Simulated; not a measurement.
# Co2O2Cl2, PBE0: a self-consistent calculation at fixed positions

Program: an electronic-structure code (development build), plane waves with its own PAW datasets. The cell is a known structure type with other elements put in, at an estimated volume. It was generated, and needn't be a real material.

## Input

Lengths are in Å, energies in eV and positions fractional. Keys for the starting density, mixing and convergence are left out.

```yaml
crystal:
  lattice:
    - [3.571998, 0.0, 0.0]
    - [0.0, 3.562131, 0.0]
    - [0.0, 0.0, 7.568295]
  atoms:
    - { symbol: Co, position: [0.0, 0.5, 0.07], spin: 3.0 }
    - { symbol: Co, position: [0.5, 0.0, 0.93], spin: -3.0 }
    - { symbol: O, position: [0.0, 0.0, 0.94] }
    - { symbol: O, position: [0.5, 0.5, 0.06] }
    - { symbol: Cl, position: [0.0, 0.0, 0.3] }
    - { symbol: Cl, position: [0.5, 0.5, 0.7] }
kpoints:
  mp_grid: { grid: [5, 5, 3], shift: [0, 0, 0] }
magnetization:
  spin_polarized: true
scf:
  occupations: { method: cold, width: 0.0433 }
hamiltonian:
  pseudopotentials: { kind: paw }
  xc: pbe0
basis:
  ecutwfc: 420
```

## Result

- Free energy: -13542.8201 eV per cell, -2257.1367 eV per atom (its zero depends on the PAW datasets)
- Energy extrapolated to zero smearing: -13542.8201 eV per cell
- Valence electrons: 60
- k-points at the start of the run: 18
- Spin: collinear
- Total spin moment of the cell: about 0.0 μB

Electrons near each atom are the smooth valence density's integral over a sphere (radii in Å: Co 1.39, O 0.95, Cl 1.28). The spheres may overlap, only waves up to 11 Å⁻¹ are summed, and the values aren't ionic charges. The spin moments are the program's own, from other spheres that don't overlap.

| Atom | Electrons | Spin moment, μB |
|---|---|---|
| Co 1 | 17.34 | 1.86 |
| Co 2 | 17.34 | -1.86 |
| O 3 | 5.84 | 0.02 |
| O 4 | 5.84 | -0.02 |
| Cl 5 | 6.15 | -0.07 |
| Cl 6 | 6.15 | 0.07 |

Long-wave Fourier components of the smooth valence density, as its integral over the cell times exp(-iG·r), in electrons:

| h k l | d, Å | Re | Im |
|---|---|---|---|
| 0 0 1 | 7.568 | 35.5 | 0.00 |
| 0 0 2 | 3.784 | 17.2 | 0.00 |
| 1 0 1 | 3.230 | 0.00 | -14.7 |
| 1 0 -1 | 3.230 | 0.00 | 14.7 |
| 0 1 1 | 3.223 | 0.00 | 6.91 |
| 0 1 -1 | 3.223 | 0.00 | -6.91 |
| 1 0 2 | 2.598 | 0.00 | -9.13 |
| 1 0 -2 | 2.598 | 0.00 | 9.13 |
| 0 1 2 | 2.594 | 0.00 | 26.3 |
| 0 1 -2 | 2.594 | 0.00 | -26.3 |
| 0 0 3 | 2.523 | 13.0 | 0.00 |
| 1 1 0 | 2.522 | -9.47 | 0.00 |
| 1 -1 0 | 2.522 | -9.47 | 0.00 |
| 1 1 1 | 2.393 | -14.1 | 0.00 |

This state isn't known to be the ground state. A hybrid can settle in a wrong state on a partly filled d or f shell, so these values are doubtful.
